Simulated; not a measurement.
# Ba4F24Cr4, PBE: a self-consistent calculation at fixed positions

Program: an electronic-structure code (development build), plane waves with its own PAW datasets. The cell is a slab in vacuum. It was generated, and needn't be a real material.

## Input

Lengths are in Å, energies in eV and positions fractional. Keys for the starting density, mixing and convergence are left out.

```yaml
crystal:
  lattice:
    - [4.918088, 0.0, 0.0]
    - [-0.736857, 4.867441, 0.0]
    - [0.0, 0.0, 26.736347]
  atoms:
    - { symbol: Ba, position: [0.476781, 0.509581, 0.015893] }
    - { symbol: Ba, position: [0.285454, 0.296745, 0.199721] }
    - { symbol: Ba, position: [0.052415, 0.179136, 0.36717] }
    - { symbol: Ba, position: [0.925831, 0.97358, 0.573258] }
    - { symbol: F, position: [0.126179, 0.145069, 0.08987] }
    - { symbol: F, position: [0.942557, 0.005457, 0.279596] }
    - { symbol: F, position: [0.755896, 0.835998, 0.454131] }
    - { symbol: F, position: [0.567374, 0.691073, 0.639225] }
    - { symbol: F, position: [0.758328, 0.080783, 0.157899] }
    - { symbol: F, position: [0.502916, 0.961923, 0.341473] }
    - { symbol: F, position: [0.326995, 0.778772, 0.516815] }
    - { symbol: F, position: [0.127249, 0.637692, 0.70592] }
    - { symbol: F, position: [0.074281, 0.752089, 0.161784] }
    - { symbol: F, position: [0.884466, 0.549427, 0.338818] }
    - { symbol: F, position: [0.669721, 0.432184, 0.521301] }
    - { symbol: F, position: [0.498245, 0.224679, 0.699217] }
    - { symbol: F, position: [0.609294, 0.583717, 0.12888] }
    - { symbol: F, position: [0.388244, 0.482385, 0.318126] }
    - { symbol: F, position: [0.192516, 0.304265, 0.486693] }
    - { symbol: F, position: [0.017221, 0.151327, 0.675576] }
    - { symbol: F, position: [0.659143, 0.049099, 0.056463] }
    - { symbol: F, position: [0.464294, 0.910629, 0.249016] }
    - { symbol: F, position: [0.280603, 0.778112, 0.416711] }
    - { symbol: F, position: [0.116915, 0.571956, 0.605211] }
    - { symbol: F, position: [0.035755, 0.687223, 0.07166] }
    - { symbol: F, position: [0.845612, 0.529308, 0.2497] }
    - { symbol: F, position: [0.644275, 0.350911, 0.428224] }
    - { symbol: F, position: [0.460378, 0.223131, 0.60925] }
    - { symbol: Cr, position: [0.82698, 0.890162, 0.114998] }
    - { symbol: Cr, position: [0.716966, 0.789731, 0.30137] }
    - { symbol: Cr, position: [0.479701, 0.535493, 0.464989] }
    - { symbol: Cr, position: [0.279159, 0.404616, 0.659261] }
kpoints:
  mp_grid: { grid: [4, 4, 1], shift: [0.5, 0.0, 0.0] }
magnetization:
  spin_polarized: false
scf:
  occupations: { method: gaussian, width: 0.0484 }
  lower_state_search: "off"
hamiltonian:
  pseudopotentials: { kind: paw }
  xc: pbe
basis:
  ecutwfc: 420
```

## Result

- Free energy: -56724.7709 eV per cell, -1772.6491 eV per atom (its zero depends on the PAW datasets)
- Energy extrapolated to zero smearing: -56724.7061 eV per cell
- Valence electrons: 264
- k-points at the start of the run: 8
- Spin: not polarised

Electrons near each atom are the smooth valence density's integral over a sphere (radii in Å: Ba 1.40, F 0.96, Cr 1.40). The spheres may overlap, only waves up to 11 Å⁻¹ are summed, and the values aren't ionic charges.

| Atom | Electrons |
|---|---|
| Ba 1 | 7.24 |
| Ba 2 | 7.28 |
| Ba 3 | 7.46 |
| Ba 4 | 7.29 |
| F 5 | 6.70 |
| F 6 | 6.93 |
| F 7 | 6.66 |
| F 8 | 6.65 |
| F 9 | 6.90 |
| F 10 | 6.71 |
| F 11 | 6.65 |
| F 12 | 6.58 |
| F 13 | 6.70 |
| F 14 | 6.76 |
| F 15 | 6.66 |
| F 16 | 6.61 |
| F 17 | 6.75 |
| F 18 | 6.70 |
| F 19 | 6.68 |
| F 20 | 6.69 |
| F 21 | 6.69 |
| F 22 | 6.69 |
| F 23 | 6.63 |
| F 24 | 6.70 |
| F 25 | 6.69 |
| F 26 | 6.67 |
| F 27 | 6.78 |
| F 28 | 6.67 |
| Cr 29 | 15.93 |
| Cr 30 | 15.73 |
| Cr 31 | 15.16 |
| Cr 32 | 14.88 |

Long-wave Fourier components of the smooth valence density, as its integral over the cell times exp(-iG·r), in electrons:

| h k l | d, Å | Re | Im |
|---|---|---|---|
| 0 0 1 | 26.736 | -60.9 | -65.7 |
| 0 0 2 | 13.368 | -0.81 | -53.6 |
| 0 0 3 | 8.912 | 25.0 | -19.9 |
| 0 0 4 | 6.684 | -19.5 | 0.17 |
| 0 0 5 | 5.347 | -47.6 | -28.1 |
| 0 1 0 | 4.867 | -13.7 | 17.5 |
| 1 0 0 | 4.863 | -12.8 | 6.18 |
| 0 1 1 | 4.789 | 53.2 | -15.2 |
| 0 1 -1 | 4.789 | -1.86 | 22.9 |
| 1 0 1 | 4.784 | 55.8 | 12.8 |
| 1 0 -1 | 4.784 | -14.7 | 20.5 |
| 0 1 2 | 4.574 | -18.4 | -3.89 |
| 0 1 -2 | 4.574 | -5.10 | 5.08 |
| 1 0 2 | 4.570 | -23.3 | -17.1 |

This state isn't known to be the ground state.
